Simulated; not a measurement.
# Pt2Ni3, RPBE with spin-orbit coupling: a self-consistent calculation at fixed positions

Program: an electronic-structure code (development build), plane waves with its own PAW datasets. The cell is a known structure type with other elements put in, at an estimated volume. It was generated, and needn't be a real material.

## Input

Lengths are in Å, energies in eV and positions fractional. Keys for the starting density, mixing and convergence are left out.

```yaml
crystal:
  lattice:
    - [3.84979303, 0.0, 0.0]
    - [-1.92489702, 3.33402125, 0.0]
    - [0.0, 0.0, 4.71645252]
  atoms:
    - { symbol: Pt, position: [0.3333, 0.6667, 0.16] }
    - { symbol: Pt, position: [0.6667, 0.3333, 0.84] }
    - { symbol: Ni, position: [0.0, 0.0, 0.0], spin: 2, spin_axis: [0.0, 0.0, 1.0] }
    - { symbol: Ni, position: [0.3333, 0.6667, 0.633], spin: 2, spin_axis: [0.0, 0.0, 1.0] }
    - { symbol: Ni, position: [0.6667, 0.3333, 0.367], spin: 2, spin_axis: [0.0, 0.0, 1.0] }
kpoints:
  mp_grid: { grid: [5, 5, 4], shift: [0.0, 0.0, 0.5] }
magnetization:
  noncollinear: true
  spin_orbit: true
scf:
  occupations: { method: fermi_dirac }
hamiltonian:
  pseudopotentials: { kind: paw_fr }
  xc: rpbe
basis:
  ecutwfc: 420
```

## Result

- Free energy: -42674.5668 eV per cell, -8534.9134 eV per atom (its zero depends on the PAW datasets)
- Energy extrapolated to zero smearing: -42674.4402 eV per cell
- Valence electrons: 90
- k-points at the start of the run: 30
- Spin: spinor wavefunctions, with every site's spin moment under 0.01 μB

Electrons near each atom are the smooth valence density's integral over a sphere (radii in Å: Pt 1.40, Ni 1.38). The spheres may overlap, only waves up to 11 Å⁻¹ are summed, and the values aren't ionic charges.

| Atom | Electrons |
|---|---|
| Pt 1 | 17.68 |
| Pt 2 | 17.68 |
| Ni 3 | 18.68 |
| Ni 4 | 18.36 |
| Ni 5 | 18.36 |

Long-wave Fourier components of the smooth valence density, as its integral over the cell times exp(-iG·r), in electrons:

| h k l | d, Å | Re | Im |
|---|---|---|---|
| 0 0 1 | 4.716 | 10.0 | 0.00 |
| 0 1 0 | 3.334 | -11.8 | 0.00 |
| 1 0 0 | 3.334 | -11.8 | 0.00 |
| 1 -1 0 | 3.334 | -11.8 | 0.00 |
| 0 1 1 | 2.723 | 14.1 | 0.00 |
| 0 1 -1 | 2.723 | 18.6 | 0.00 |
| 1 0 1 | 2.723 | 18.6 | 0.00 |
| 1 0 -1 | 2.723 | 14.1 | 0.00 |
| 1 -1 1 | 2.723 | 14.1 | 0.00 |
| 1 -1 -1 | 2.723 | 18.6 | 0.00 |
| 0 0 2 | 2.358 | 2.46 | 0.00 |
| 0 1 2 | 1.925 | 40.4 | 0.00 |
| 0 1 -2 | 1.925 | -13.1 | 0.00 |
| 1 0 2 | 1.925 | -13.1 | 0.00 |

This state isn't known to be the ground state.
